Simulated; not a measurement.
# Se3O6Yb6, PBE: a self-consistent calculation at fixed positions

Program: an electronic-structure code (development build), plane waves with its own PAW datasets. The cell is a slab in vacuum. It was generated, and needn't be a real material.

## Input

Lengths are in Å, energies in eV and positions fractional. Keys for the starting density, mixing and convergence are left out.

```yaml
crystal:
  lattice:
    - [6.676512, 0.0, 0.0]
    - [0.000669, 3.786652, 0.0]
    - [0.0, 0.0, 17.857379]
  atoms:
    - { symbol: Se, position: [0.020154, 0.064975, 0.035959] }
    - { symbol: Se, position: [0.021811, 0.61016, 0.228275] }
    - { symbol: Se, position: [0.002271, 0.116119, 0.384389] }
    - { symbol: O, position: [0.62104, 0.563551, 0.097465] }
    - { symbol: O, position: [0.634735, 0.117221, 0.272927] }
    - { symbol: O, position: [0.656617, 0.58548, 0.462424] }
    - { symbol: O, position: [0.371843, 0.068138, 0.15419] }
    - { symbol: O, position: [0.411235, 0.607632, 0.341599] }
    - { symbol: O, position: [0.387471, 0.091889, 0.51361] }
    - { symbol: Yb, position: [0.280052, 0.569033, 0.078937] }
    - { symbol: Yb, position: [0.324267, 0.060059, 0.276287] }
    - { symbol: Yb, position: [0.319658, 0.557151, 0.453332] }
    - { symbol: Yb, position: [0.733843, 0.050149, 0.151946] }
    - { symbol: Yb, position: [0.728356, 0.603052, 0.345478] }
    - { symbol: Yb, position: [0.733563, 0.1339, 0.520519] }
kpoints:
  mp_grid: { grid: [3, 5, 1], shift: [0.5, 0.5, 0.0] }
magnetization:
  spin_polarized: false
scf:
  occupations: { method: fermi_dirac }
  lower_state_search: "off"
hamiltonian:
  pseudopotentials: { kind: paw }
  xc: pbe
basis:
  ecutwfc: 420
```

## Result

- Free energy: -102599.5783 eV per cell, -6839.9719 eV per atom (its zero depends on the PAW datasets)
- Energy extrapolated to zero smearing: -102598.9800 eV per cell
- Valence electrons: 228
- k-points at the start of the run: 8
- Spin: not polarised

Electrons near each atom are the smooth valence density's integral over a sphere (radii in Å: Se 1.40, O 0.95, Yb 1.40). The spheres may overlap, only waves up to 11 Å⁻¹ are summed, and the values aren't ionic charges.

| Atom | Electrons |
|---|---|
| Se 1 | 15.04 |
| Se 2 | 15.06 |
| Se 3 | 15.18 |
| O 4 | 5.58 |
| O 5 | 5.70 |
| O 6 | 5.76 |
| O 7 | 5.60 |
| O 8 | 5.78 |
| O 9 | 5.64 |
| Yb 10 | 22.04 |
| Yb 11 | 22.29 |
| Yb 12 | 22.27 |
| Yb 13 | 22.06 |
| Yb 14 | 22.31 |
| Yb 15 | 22.20 |

Long-wave Fourier components of the smooth valence density, as the integral over the cell of the density times exp(-iG·r), in electrons:

| h k l | d, Å | Re | Im |
|---|---|---|---|
| 0 0 1 | 17.857 | -30.6 | -127 |
| 0 0 2 | 8.929 | 19.8 | -2.85 |
| 1 0 0 | 6.676 | -11.1 | 2.27 |
| 1 0 1 | 6.254 | 17.0 | -13.6 |
| 1 0 -1 | 6.254 | 22.4 | -22.8 |
| 0 0 3 | 5.952 | -16.4 | -34.0 |
| 1 0 2 | 5.347 | 0.57 | -1.84 |
| 1 0 -2 | 5.347 | -3.85 | -3.77 |
| 0 0 4 | 4.464 | 10.3 | -27.2 |
| 1 0 3 | 4.443 | 7.56 | -17.1 |
| 1 0 -3 | 4.443 | 31.7 | -14.0 |
| 0 1 0 | 3.787 | 9.14 | -6.79 |
| 1 0 4 | 3.711 | -1.80 | -15.0 |
| 1 0 -4 | 3.711 | 1.24 | -27.7 |

This state isn't known to be the ground state.
